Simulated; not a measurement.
# Se4Cu2O10, PBE: a self-consistent calculation at fixed positions

Program: an electronic-structure code (development build), plane waves with its own PAW datasets. The cell is a slab in vacuum. It was generated, and needn't be a real material.

## Input

Lengths are in Å, energies in eV and positions fractional. Keys for the starting density, mixing and convergence are left out.

```yaml
crystal:
  lattice:
    - [7.844183, 0.0, 0.0]
    - [2.236521, -6.129237, 0.0]
    - [0.0, 0.0, 14.633633]
  atoms:
    - { symbol: Se, position: [0.250693, 0.042714, 0.225574] }
    - { symbol: Se, position: [0.376935, 0.560645, 0.141712] }
    - { symbol: Se, position: [0.860635, 0.61163, 0.10105] }
    - { symbol: Se, position: [0.729323, 0.085971, 0.190759] }
    - { symbol: Cu, position: [0.505175, 0.980304, 0.010743] }
    - { symbol: Cu, position: [0.005238, 0.991129, 0.015815] }
    - { symbol: O, position: [0.283383, 0.877636, 0.123254] }
    - { symbol: O, position: [0.808375, 0.806774, 0.201654] }
    - { symbol: O, position: [0.430237, 0.948087, 0.286609] }
    - { symbol: O, position: [0.219024, 0.538035, 0.210753] }
    - { symbol: O, position: [0.663648, 0.70196, 0.041956] }
    - { symbol: O, position: [0.873957, 0.136689, 0.120437] }
    - { symbol: O, position: [0.098255, 0.962051, 0.288625] }
    - { symbol: O, position: [0.545131, 0.524832, 0.209536] }
    - { symbol: O, position: [0.994479, 0.695305, 0.046309] }
    - { symbol: O, position: [0.549766, 0.111189, 0.119017] }
kpoints:
  mp_grid: { grid: [3, 3, 1], shift: [0.0, 0.5, 0.0] }
magnetization:
  spin_polarized: false
scf:
  occupations: { method: fermi_dirac }
  lower_state_search: "off"
hamiltonian:
  pseudopotentials: { kind: paw }
  xc: pbe
basis:
  ecutwfc: 420
```

## Result

- Free energy: -40780.1809 eV per cell, -2548.7613 eV per atom (its zero depends on the PAW datasets)
- Energy extrapolated to zero smearing: -40780.0224 eV per cell
- Valence electrons: 162
- k-points at the start of the run: 5
- Spin: not polarised

Electrons near each atom are the smooth valence density's integral over a sphere (radii in Å: Se 1.40, Cu 1.40, O 0.95). The spheres may overlap, only waves up to 11 Å⁻¹ are summed, and the values aren't ionic charges.

| Atom | Electrons |
|---|---|
| Se 1 | 16.72 |
| Se 2 | 16.78 |
| Se 3 | 16.84 |
| Se 4 | 16.76 |
| Cu 5 | 18.56 |
| Cu 6 | 18.35 |
| O 7 | 5.68 |
| O 8 | 5.76 |
| O 9 | 5.73 |
| O 10 | 5.69 |
| O 11 | 5.77 |
| O 12 | 5.82 |
| O 13 | 5.55 |
| O 14 | 5.77 |
| O 15 | 5.91 |
| O 16 | 5.76 |

Long-wave Fourier components of the smooth valence density, as its integral over the cell times exp(-iG·r), in electrons:

| h k l | d, Å | Re | Im |
|---|---|---|---|
| 0 0 1 | 14.634 | 93.7 | -99.0 |
| 1 0 0 | 7.369 | -5.84 | 1.88 |
| 0 0 2 | 7.317 | -2.47 | -75.3 |
| 1 0 1 | 6.582 | -4.81 | 20.3 |
| 1 0 -1 | 6.582 | 5.70 | 5.32 |
| 0 1 0 | 6.129 | 46.6 | 24.0 |
| 1 1 0 | 5.787 | 3.20 | 2.76 |
| 0 1 1 | 5.653 | 34.2 | -0.73 |
| 0 1 -1 | 5.653 | 14.8 | 38.7 |
| 1 1 1 | 5.382 | -1.06 | -1.60 |
| 1 1 -1 | 5.382 | -5.34 | 15.2 |
| 1 0 2 | 5.192 | 22.1 | 19.8 |
| 1 0 -2 | 5.192 | -1.68 | 13.7 |
| 0 0 3 | 4.878 | -9.00 | -10.4 |

This state isn't known to be the ground state.
